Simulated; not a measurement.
# Cl12Bi4O, r2SCAN: a self-consistent calculation at fixed positions

Program: an electronic-structure code (development build), plane waves with its own PAW datasets. The cell is a crystal's, with a point defect. It was generated, and needn't be a real material.

## Input

Lengths are in Å, energies in eV and positions fractional. Keys for the starting density, mixing and convergence are left out.

```yaml
crystal:
  lattice:
    - [7.83542, -0.041269, -0.10905]
    - [-0.049287, 9.36068, 0.003999]
    - [-0.089287, 0.002742, 6.516819]
  atoms:
    - { symbol: Cl, position: [0.034881, 0.731195, 0.332377] }
    - { symbol: Cl, position: [0.569599, 0.722174, 0.127129] }
    - { symbol: Cl, position: [0.476037, 0.255754, 0.837419] }
    - { symbol: Cl, position: [0.956161, 0.255197, 0.626852] }
    - { symbol: Cl, position: [0.15086, 0.920351, 0.827788] }
    - { symbol: Cl, position: [0.670257, 0.935195, 0.622235] }
    - { symbol: Cl, position: [0.343115, 0.465163, 0.362516] }
    - { symbol: Cl, position: [0.839014, 0.442748, 0.127214] }
    - { symbol: Bi, position: [0.921853, 0.742133, 0.001995] }
    - { symbol: Bi, position: [0.42663, 0.775566, 0.502434] }
    - { symbol: Bi, position: [0.540817, 0.222217, 0.48712] }
    - { symbol: Bi, position: [0.062008, 0.268917, 0.042397] }
    - { symbol: Cl, position: [0.170027, 0.590474, 0.792594] }
    - { symbol: Cl, position: [0.680748, 0.557413, 0.618616] }
    - { symbol: Cl, position: [0.312659, 0.041445, 0.332178] }
    - { symbol: Cl, position: [0.832487, 0.054598, 0.146871] }
    - { symbol: O, position: [0.482951, 0.519681, 0.974409] }
kpoints:
  mp_grid: { grid: [3, 2, 3], shift: [0.0, 0.0, 0.0] }
magnetization:
  spin_polarized: false
scf:
  occupations: { method: fermi_dirac }
  lower_state_search: "off"
hamiltonian:
  pseudopotentials: { kind: paw }
  xc: r2scan
total_charge: -1
basis:
  ecutwfc: 500
```

## Result

- Free energy: -63218.8244 eV per cell, -3718.7544 eV per atom (its zero depends on the PAW datasets)
- Energy extrapolated to zero smearing: -63218.7025 eV per cell
- Valence electrons: 151
- k-points at the start of the run: 10
- Spin: not polarised

Electrons near each atom are the smooth valence density's integral over a sphere (radii in Å: Cl 1.28, Bi 1.40, O 0.95). The spheres may overlap, only waves up to 11 Å⁻¹ are summed, and the values aren't ionic charges.

| Atom | Electrons |
|---|---|
| Cl 1 | 6.30 |
| Cl 2 | 6.14 |
| Cl 3 | 6.22 |
| Cl 4 | 6.14 |
| Cl 5 | 6.19 |
| Cl 6 | 6.22 |
| Cl 7 | 6.15 |
| Cl 8 | 6.21 |
| Bi 9 | 12.63 |
| Bi 10 | 12.49 |
| Bi 11 | 12.58 |
| Bi 12 | 12.49 |
| Cl 13 | 6.15 |
| Cl 14 | 6.14 |
| Cl 15 | 6.21 |
| Cl 16 | 6.16 |
| O 17 | 5.29 |

Long-wave Fourier components of the smooth valence density, as its integral over the cell times exp(-iG·r), in electrons:

| h k l | d, Å | Re | Im |
|---|---|---|---|
| 0 1 0 | 9.360 | -6.03 | 4.71 |
| 1 0 0 | 7.833 | -4.55 | 0.50 |
| 0 0 1 | 6.515 | 1.92 | -2.70 |
| 1 -1 0 | 6.038 | 1.63 | -0.80 |
| 1 1 0 | 5.976 | 1.42 | 0.48 |
| 0 1 1 | 5.349 | -9.51 | 0.32 |
| 0 1 -1 | 5.346 | -9.94 | 2.24 |
| 1 0 -1 | 5.078 | 34.7 | 7.51 |
| 1 0 1 | 4.942 | 35.7 | 1.51 |
| 0 2 0 | 4.680 | -26.7 | -2.76 |
| 1 -1 -1 | 4.477 | 17.4 | 2.38 |
| 1 1 -1 | 4.450 | -0.87 | -4.81 |
| 1 -1 1 | 4.382 | 21.6 | -2.32 |
| 1 1 1 | 4.359 | -7.85 | 3.14 |

This state isn't known to be the ground state.
